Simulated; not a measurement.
# Cu2Se2, r2SCAN: a self-consistent calculation at fixed positions

Program: an electronic-structure code (development build), plane waves with its own PAW datasets. The cell is a known structure type with other elements put in, at an estimated volume. It was generated, and needn't be a real material.

## Input

Lengths are in Å, energies in eV and positions fractional. Keys for the starting density, mixing and convergence are left out.

```yaml
crystal:
  lattice:
    - [5.34972866, 2.67486433, 2.67486433]
    - [2.67486433, 5.34972866, 2.67486433]
    - [2.67486433, 2.67486433, 5.34972866]
  atoms:
    - { symbol: Cu, position: [0.0, 0.0, 0.0], spin: 1.0 }
    - { symbol: Cu, position: [0.5, 0.5, 0.5], spin: 1.0 }
    - { symbol: Se, position: [0.25, 0.25, 0.25] }
    - { symbol: Se, position: [0.75, 0.75, 0.75] }
kpoints:
  mp_grid: { grid: [6, 6, 6], shift: [0.0, 0.0, 0.0] }
magnetization:
  spin_polarized: true
scf:
  occupations: { method: fermi_dirac }
hamiltonian:
  pseudopotentials: { kind: paw }
  xc: r2scan
basis:
  ecutwfc: 500
```

## Result

- Free energy: -24218.8709 eV per cell, -6054.7177 eV per atom (its zero depends on the PAW datasets)
- Energy extrapolated to zero smearing: -24218.8230 eV per cell
- Valence electrons: 70
- k-points at the start of the run: 32
- Spin: collinear, with every site's spin moment under 0.01 μB

Electrons near each atom are the smooth valence density's integral over a sphere (radii in Å: Cu 1.40, Se 1.40). The spheres may overlap, only waves up to 11 Å⁻¹ are summed, and the values aren't ionic charges.

| Atom | Electrons |
|---|---|
| Cu 1 | 18.26 |
| Cu 2 | 18.26 |
| Se 3 | 14.98 |
| Se 4 | 14.98 |

Long-wave Fourier components of the smooth valence density, as the integral over the cell of the density times exp(-iG·r), in electrons:

| h k l | d, Å | Re | Im |
|---|---|---|---|
| 1 1 0 | 3.089 | 7.30 | 0.00 |
| 0 1 1 | 3.089 | 7.30 | 0.00 |
| 1 0 1 | 3.089 | 7.30 | 0.00 |
| 2 2 2 | 3.089 | 7.29 | 0.00 |
| 1 2 1 | 2.675 | 47.5 | 0.00 |
| 2 1 1 | 2.675 | 47.5 | 0.00 |
| 1 1 2 | 2.675 | 47.5 | 0.00 |
| 0 1 -1 | 1.891 | 36.5 | 0.00 |
| 1 0 -1 | 1.891 | 36.5 | 0.00 |
| 1 -1 0 | 1.891 | 36.5 | 0.00 |
| 3 2 3 | 1.891 | 36.5 | 0.00 |
| 3 3 2 | 1.891 | 36.5 | 0.00 |
| 2 3 3 | 1.891 | 36.5 | 0.00 |
| 3 2 1 | 1.613 | 6.57 | 0.00 |

This state isn't known to be the ground state.
